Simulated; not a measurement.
# Ce2Cu4Si4, PBE: a self-consistent calculation at fixed positions

Program: an electronic-structure code (development build), plane waves with its own PAW datasets. The cell is strained, with displaced atoms. It was generated, and needn't be a real material.

## Input

Lengths are in Å, energies in eV and positions fractional. Keys for the starting density, mixing and convergence are left out.

```yaml
crystal:
  lattice:
    - [-1.958945, 2.070584, 5.071233]
    - [4.035472, 0.009539, 0.044613]
    - [1.978023, 6.048623, -4.995996]
  atoms:
    - { symbol: Ce, position: [0.005822, 0.95794, 0.976158] }
    - { symbol: Ce, position: [0.476458, 0.953559, 0.513004] }
    - { symbol: Cu, position: [0.111173, 0.208204, 0.613229] }
    - { symbol: Cu, position: [0.590599, 0.218295, 0.111032] }
    - { symbol: Cu, position: [0.386299, 0.794823, 0.886584] }
    - { symbol: Cu, position: [0.894843, 0.73596, 0.375408] }
    - { symbol: Si, position: [0.034732, 0.394399, 0.332672] }
    - { symbol: Si, position: [0.587719, 0.414763, 0.799205] }
    - { symbol: Si, position: [0.419293, 0.626322, 0.187507] }
    - { symbol: Si, position: [0.966789, 0.62646, 0.694156] }
kpoints:
  mp_grid: { grid: [4, 5, 3], shift: [0.5, 0.0, 0.0] }
magnetization:
  spin_polarized: false
scf:
  occupations: { method: fermi_dirac }
  lower_state_search: "off"
hamiltonian:
  pseudopotentials: { kind: paw }
  xc: pbe
basis:
  ecutwfc: 420
```

## Result

- Free energy: -42198.6838 eV per cell, -4219.8684 eV per atom (its zero depends on the PAW datasets)
- Energy extrapolated to zero smearing: -42198.4971 eV per cell
- Valence electrons: 116
- k-points at the start of the run: 30
- Spin: not polarised

Electrons near each atom are the smooth valence density's integral over a sphere (radii in Å: Ce 1.40, Cu 1.40, Si 1.40). The spheres may overlap, only waves up to 11 Å⁻¹ are summed, and the values aren't ionic charges.

| Atom | Electrons |
|---|---|
| Ce 1 | 9.40 |
| Ce 2 | 9.37 |
| Cu 3 | 19.04 |
| Cu 4 | 18.76 |
| Cu 5 | 18.91 |
| Cu 6 | 19.01 |
| Si 7 | 4.05 |
| Si 8 | 3.56 |
| Si 9 | 3.50 |
| Si 10 | 3.70 |

Long-wave Fourier components of the smooth valence density, as its integral over the cell times exp(-iG·r), in electrons:

| h k l | d, Å | Re | Im |
|---|---|---|---|
| 0 0 1 | 7.491 | 0.45 | 1.92 |
| 1 0 0 | 5.244 | -0.03 | -4.02 |
| 1 0 -1 | 5.073 | -52.2 | -0.14 |
| 1 0 1 | 3.792 | -4.01 | 0.67 |
| 0 1 0 | 3.777 | 16.9 | 4.29 |
| 0 0 2 | 3.745 | 14.6 | 1.26 |
| 1 -1 -1 | 3.722 | 1.29 | -4.07 |
| 1 0 -2 | 3.604 | -0.47 | -7.99 |
| 0 1 1 | 3.580 | 4.45 | 5.71 |
| 1 -1 0 | 3.544 | -3.64 | -7.82 |
| 0 1 -1 | 3.198 | 2.87 | -5.10 |
| 1 -1 -2 | 3.155 | -4.86 | 4.37 |
| 0 1 2 | 2.868 | -42.3 | -4.07 |
| 1 -1 1 | 2.855 | -44.7 | -0.21 |

This state isn't known to be the ground state.
